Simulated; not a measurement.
# Fe2Cl2O2, PBE: a self-consistent calculation at fixed positions

Program: an electronic-structure code (development build), plane waves with its own PAW datasets. The cell matches entry 2106381 of the Crystallography Open Database, at 1.012 times its volume per atom.

## Input

Lengths are in Å, energies in eV and positions fractional. Keys for the starting density, mixing and convergence are left out.

```yaml
crystal:
  lattice:
    - [3.79514573, 0.0, 0.0]
    - [0.0, 7.94872189, 0.0]
    - [0.0, 0.0, 3.31523048]
  atoms:
    - { symbol: Fe, position: [0.25, 0.11568, 0.75] }
    - { symbol: Fe, position: [0.75, 0.88432, 0.25] }
    - { symbol: Cl, position: [0.25, 0.33003, 0.25] }
    - { symbol: Cl, position: [0.75, 0.66997, 0.75] }
    - { symbol: O, position: [0.25, 0.95168, 0.25] }
    - { symbol: O, position: [0.75, 0.04832, 0.75] }
kpoints:
  mp_grid: { grid: [5, 3, 5], shift: [0.0, 0.5, 0.0] }
magnetization:
  spin_polarized: true
scf:
  occupations: { method: fermi_dirac }
hamiltonian:
  pseudopotentials: { kind: paw }
  xc: pbe
basis:
  ecutwfc: 420
```

## Result

- Free energy: -12255.7204 eV per cell, -2042.6201 eV per atom (its zero depends on the PAW datasets)
- Energy extrapolated to zero smearing: -12255.6626 eV per cell
- Valence electrons: 58
- k-points at the start of the run: 38 (the crystal's symmetry wasn't imposed)
- Spin: collinear
- Total spin moment of the cell: about 0.0 μB

Electrons near each atom are the smooth valence density's integral over a sphere (radii in Å: Fe 1.40, Cl 1.28, O 0.95). The spheres may overlap, only waves up to 11 Å⁻¹ are summed, and the values aren't ionic charges. The spin moments are the program's own, from other spheres that don't overlap.

| Atom | Electrons | Spin moment, μB |
|---|---|---|
| Fe 1 | 15.64 | -3.46 |
| Fe 2 | 15.64 | 3.46 |
| Cl 3 | 6.22 | -0.20 |
| Cl 4 | 6.22 | 0.20 |
| O 5 | 5.68 | 0.04 |
| O 6 | 5.68 | -0.04 |

Long-wave Fourier components of the smooth valence density, as its integral over the cell times exp(-iG·r), in electrons:

| h k l | d, Å | Re | Im |
|---|---|---|---|
| 0 1 0 | 7.949 | 27.2 | 0.00 |
| 0 2 0 | 3.974 | 6.21 | 0.00 |
| 1 1 0 | 3.425 | -20.2 | 0.00 |
| 1 -1 0 | 3.425 | 20.2 | 0.00 |
| 0 1 1 | 3.060 | 11.4 | 0.00 |
| 0 1 -1 | 3.060 | -11.4 | 0.00 |
| 1 2 0 | 2.745 | -11.4 | 0.00 |
| 1 -2 0 | 2.745 | 11.4 | 0.00 |
| 0 3 0 | 2.650 | -1.23 | 0.00 |
| 0 2 1 | 2.546 | 29.1 | 0.00 |
| 0 2 -1 | 2.546 | -29.1 | 0.00 |
| 1 0 1 | 2.497 | 7.19 | 0.00 |
| 1 0 -1 | 2.497 | -7.19 | 0.00 |
| 1 1 1 | 2.382 | 9.57 | 0.00 |

This state isn't known to be the ground state.
